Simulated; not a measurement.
# S4Ga2Ag2, PBEsol with spin-orbit coupling: a self-consistent calculation at fixed positions

Program: an electronic-structure code (development build), plane waves with its own PAW datasets. The cell matches entry 1509349 of the Crystallography Open Database, at 0.985 times its volume per atom.

## Input

Lengths are in Å, energies in eV and positions fractional. Keys for the starting density, mixing and convergence are left out.

```yaml
crystal:
  lattice:
    - [3.99537344, 3.98691605, 0.0]
    - [3.99537344, -3.98691605, 0.0]
    - [3.84648347, 0.0, -4.84958041]
  atoms:
    - { symbol: S, position: [0.998, 0.68, 0.773] }
    - { symbol: S, position: [0.68, 0.998, 0.273] }
    - { symbol: Ga, position: [0.6173, 0.3747, 0.989] }
    - { symbol: Ga, position: [0.3747, 0.6173, 0.489] }
    - { symbol: S, position: [0.511, 0.275, 0.713] }
    - { symbol: S, position: [0.275, 0.511, 0.213] }
    - { symbol: Ag, position: [0.0947, 0.9053, 0.0] }
    - { symbol: Ag, position: [0.9053, 0.0947, 0.5] }
kpoints:
  mp_grid: { grid: [4, 4, 4], shift: [0.0, 0.0, 0.5] }
magnetization:
  noncollinear: true
  spin_orbit: true
scf:
  occupations: { method: fermi_dirac }
hamiltonian:
  pseudopotentials: { kind: paw_fr }
  xc: pbesol
basis:
  ecutwfc: 420
```

## Result

- Free energy: -26079.0279 eV per cell, -3259.8785 eV per atom (its zero depends on the PAW datasets)
- Energy extrapolated to zero smearing: -26079.0279 eV per cell
- Valence electrons: 88
- k-points at the start of the run: 20
- Spin: spinor wavefunctions, with every site's spin moment under 0.01 μB

Electrons near each atom are the smooth valence density's integral over a sphere (radii in Å: S 1.32, Ga 1.40, Ag 1.40). The spheres may overlap, only waves up to 11 Å⁻¹ are summed, and the values aren't ionic charges.

| Atom | Electrons |
|---|---|
| S 1 | 5.56 |
| S 2 | 5.56 |
| Ga 3 | 12.54 |
| Ga 4 | 12.54 |
| S 5 | 5.49 |
| S 6 | 5.49 |
| Ag 7 | 18.19 |
| Ag 8 | 18.19 |

Long-wave Fourier components of the smooth valence density, as the integral over the cell of the density times exp(-iG·r), in electrons:

| h k l | d, Å | Re | Im |
|---|---|---|---|
| 0 1 0 | 4.924 | 8.19 | -0.42 |
| 1 0 0 | 4.924 | 8.19 | -0.42 |
| 0 1 1 | 4.832 | 0.31 | 1.95 |
| 1 0 1 | 4.832 | -0.31 | -1.95 |
| 1 -1 0 | 3.987 | 9.56 | 0.00 |
| 1 1 0 | 3.130 | 43.2 | 11.4 |
| 1 -1 1 | 3.080 | 11.5 | -41.5 |
| 1 -1 -1 | 3.080 | -11.5 | -41.5 |
| 1 1 2 | 3.037 | 45.5 | -7.10 |
| 0 1 -1 | 2.832 | -1.80 | 3.82 |
| 1 0 -1 | 2.832 | 1.80 | -3.82 |
| 0 2 1 | 2.821 | -0.76 | 31.0 |
| 2 0 1 | 2.821 | 0.76 | -31.0 |
| 1 0 2 | 2.779 | 7.02 | -0.63 |

This state isn't known to be the ground state.
